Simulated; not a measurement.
# LaGe2Rh2, PBE: a self-consistent calculation at fixed positions

Program: an electronic-structure code (development build), plane waves with its own PAW datasets. The cell is a known structure type with other elements put in, then strained and with its atoms displaced. It was generated, and needn't be a real material.

## Input

Lengths are in Å, energies in eV and positions fractional. Keys for the starting density, mixing and convergence are left out.

```yaml
crystal:
  lattice:
    - [-0.118241, 4.324126, 0.044819]
    - [4.259856, -0.118241, -0.027819]
    - [2.103456, 2.050341, -4.912738]
  atoms:
    - { symbol: La, position: [0.905626, 0.922774, 0.085094] }
    - { symbol: Ge, position: [0.333377, 0.379363, 0.239142] }
    - { symbol: Ge, position: [0.628231, 0.65697, 0.804838] }
    - { symbol: Rh, position: [0.763846, 0.268355, 0.458348] }
    - { symbol: Rh, position: [0.223736, 0.730733, 0.471504] }
kpoints:
  mp_grid: { grid: [5, 5, 4], shift: [0.5, 0.5, 0.5] }
magnetization:
  spin_polarized: false
scf:
  occupations: { method: fermi_dirac }
  lower_state_search: "off"
hamiltonian:
  pseudopotentials: { kind: paw }
  xc: pbe
basis:
  ecutwfc: 420
```

## Result

- Free energy: -27647.4594 eV per cell, -5529.4919 eV per atom (its zero depends on the PAW datasets)
- Energy extrapolated to zero smearing: -27647.4022 eV per cell
- Valence electrons: 73
- k-points at the start of the run: 50
- Spin: not polarised

Electrons near each atom are the smooth valence density's integral over a sphere (radii in Å: La 1.40, Ge 1.40, Rh 1.40). The spheres may overlap, only waves up to 11 Å⁻¹ are summed, and the values aren't ionic charges.

| Atom | Electrons |
|---|---|
| La 1 | 8.46 |
| Ge 2 | 13.85 |
| Ge 3 | 13.30 |
| Rh 4 | 16.51 |
| Rh 5 | 16.46 |

Long-wave Fourier components of the smooth valence density, as its integral over the cell times exp(-iG·r), in electrons:

| h k l | d, Å | Re | Im |
|---|---|---|---|
| 0 0 1 | 4.920 | -16.5 | -10.6 |
| 1 0 0 | 3.985 | -5.01 | 1.91 |
| 1 0 1 | 3.925 | -16.2 | 0.14 |
| 0 1 1 | 3.923 | -11.0 | 5.01 |
| 0 1 0 | 3.888 | -12.0 | 4.36 |
| 1 -1 0 | 3.118 | 1.32 | 4.28 |
| 1 1 1 | 2.951 | 0.48 | -5.68 |
| 1 -1 -1 | 2.662 | 23.9 | -0.66 |
| 1 0 -1 | 2.638 | 9.57 | 6.44 |
| 0 1 2 | 2.613 | 6.52 | -3.86 |
| 1 -1 1 | 2.606 | 25.5 | 3.95 |
| 1 0 2 | 2.587 | 7.32 | -1.57 |
| 0 1 -1 | 2.582 | 15.3 | 2.15 |
| 1 1 0 | 2.537 | 15.1 | 3.19 |

This state isn't known to be the ground state.
